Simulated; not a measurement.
# Sr2Sn2H2Ge2Sc2O8Tb2, PBE: a self-consistent calculation at fixed positions

Program: an electronic-structure code (development build), plane waves with its own PAW datasets. The cell is a stack of two films. It was generated, and needn't be a real material.

## Input

Lengths are in Å, energies in eV and positions fractional. Keys for the starting density, mixing and convergence are left out.

```yaml
crystal:
  lattice:
    - [6.84901, -0.022407, -0.046312]
    - [1.657455, 4.624265, -0.023565]
    - [-0.079354, -0.031288, 11.537171]
  atoms:
    - { symbol: Sr, position: [0.751581, 0.034257, 0.22316] }
    - { symbol: Sr, position: [0.121122, 0.331128, 0.471153] }
    - { symbol: Sn, position: [0.928595, 0.45488, 0.028021] }
    - { symbol: Sn, position: [0.282336, 0.775012, 0.274654] }
    - { symbol: H, position: [0.4738, 0.190689, 0.075034] }
    - { symbol: H, position: [0.841132, 0.473836, 0.321936] }
    - { symbol: Ge, position: [0.272088, 0.284151, 0.15667] }
    - { symbol: Ge, position: [0.604527, 0.609714, 0.403595] }
    - { symbol: Sc, position: [0.908991, 0.924284, 0.812394] }
    - { symbol: Sc, position: [0.249522, 0.268891, 0.716395] }
    - { symbol: O, position: [0.927605, 0.146295, 0.667225] }
    - { symbol: O, position: [0.117279, 0.600668, 0.891801] }
    - { symbol: O, position: [0.234071, 0.039631, 0.860455] }
    - { symbol: O, position: [0.03811, 0.579439, 0.635926] }
    - { symbol: O, position: [0.683382, 0.783298, 0.78608] }
    - { symbol: O, position: [0.803394, 0.203005, 0.935713] }
    - { symbol: O, position: [0.481712, 0.383822, 0.746004] }
    - { symbol: O, position: [0.359758, 0.968239, 0.597643] }
    - { symbol: Tb, position: [0.680806, 0.57342, 0.602611] }
    - { symbol: Tb, position: [0.478309, 0.609563, 0.926074] }
kpoints:
  mp_grid: { grid: [3, 4, 2], shift: [0.5, 0.0, 0.5] }
magnetization:
  spin_polarized: false
scf:
  occupations: { method: fermi_dirac }
  lower_state_search: "off"
hamiltonian:
  pseudopotentials: { kind: paw }
  xc: pbe
basis:
  ecutwfc: 420
```

## Result

- Free energy: -56456.8985 eV per cell, -2822.8449 eV per atom (its zero depends on the PAW datasets)
- Energy extrapolated to zero smearing: -56456.0694 eV per cell
- Valence electrons: 186
- k-points at the start of the run: 12
- Spin: not polarised

Electrons near each atom are the smooth valence density's integral over a sphere (radii in Å: Sr 1.40, Sn 1.40, H 0.66, Ge 1.40, Sc 1.40, O 0.95, Tb 1.40). The spheres may overlap, only waves up to 11 Å⁻¹ are summed, and the values aren't ionic charges.

| Atom | Electrons |
|---|---|
| Sr 1 | 8.00 |
| Sr 2 | 8.18 |
| Sn 3 | 12.33 |
| Sn 4 | 12.32 |
| H 5 | 0.68 |
| H 6 | 0.64 |
| Ge 7 | 13.03 |
| Ge 8 | 13.19 |
| Sc 9 | 10.40 |
| Sc 10 | 10.50 |
| O 11 | 5.54 |
| O 12 | 5.60 |
| O 13 | 5.54 |
| O 14 | 5.65 |
| O 15 | 5.62 |
| O 16 | 5.70 |
| O 17 | 5.63 |
| O 18 | 5.59 |
| Tb 19 | 16.98 |
| Tb 20 | 16.76 |

Long-wave Fourier components of the smooth valence density, as its integral over the cell times exp(-iG·r), in electrons:

| h k l | d, Å | Re | Im |
|---|---|---|---|
| 0 0 1 | 11.536 | 7.07 | 27.8 |
| 1 0 0 | 6.455 | -7.62 | -2.85 |
| 0 0 2 | 5.768 | -9.93 | 1.55 |
| 1 0 -1 | 5.660 | 18.3 | -12.0 |
| 1 0 1 | 5.607 | -3.71 | -2.59 |
| 0 1 0 | 4.630 | -32.3 | 4.85 |
| 1 1 0 | 4.551 | -3.84 | -29.2 |
| 1 0 -2 | 4.325 | 3.41 | 24.6 |
| 0 1 -1 | 4.305 | 4.04 | -4.50 |
| 0 1 1 | 4.288 | 1.68 | -11.5 |
| 1 0 2 | 4.278 | -0.07 | 4.07 |
| 1 1 -1 | 4.252 | 5.69 | 19.4 |
| 1 1 1 | 4.215 | 10.0 | 18.6 |
| 0 0 3 | 3.845 | 5.33 | 20.3 |

This state isn't known to be the ground state.
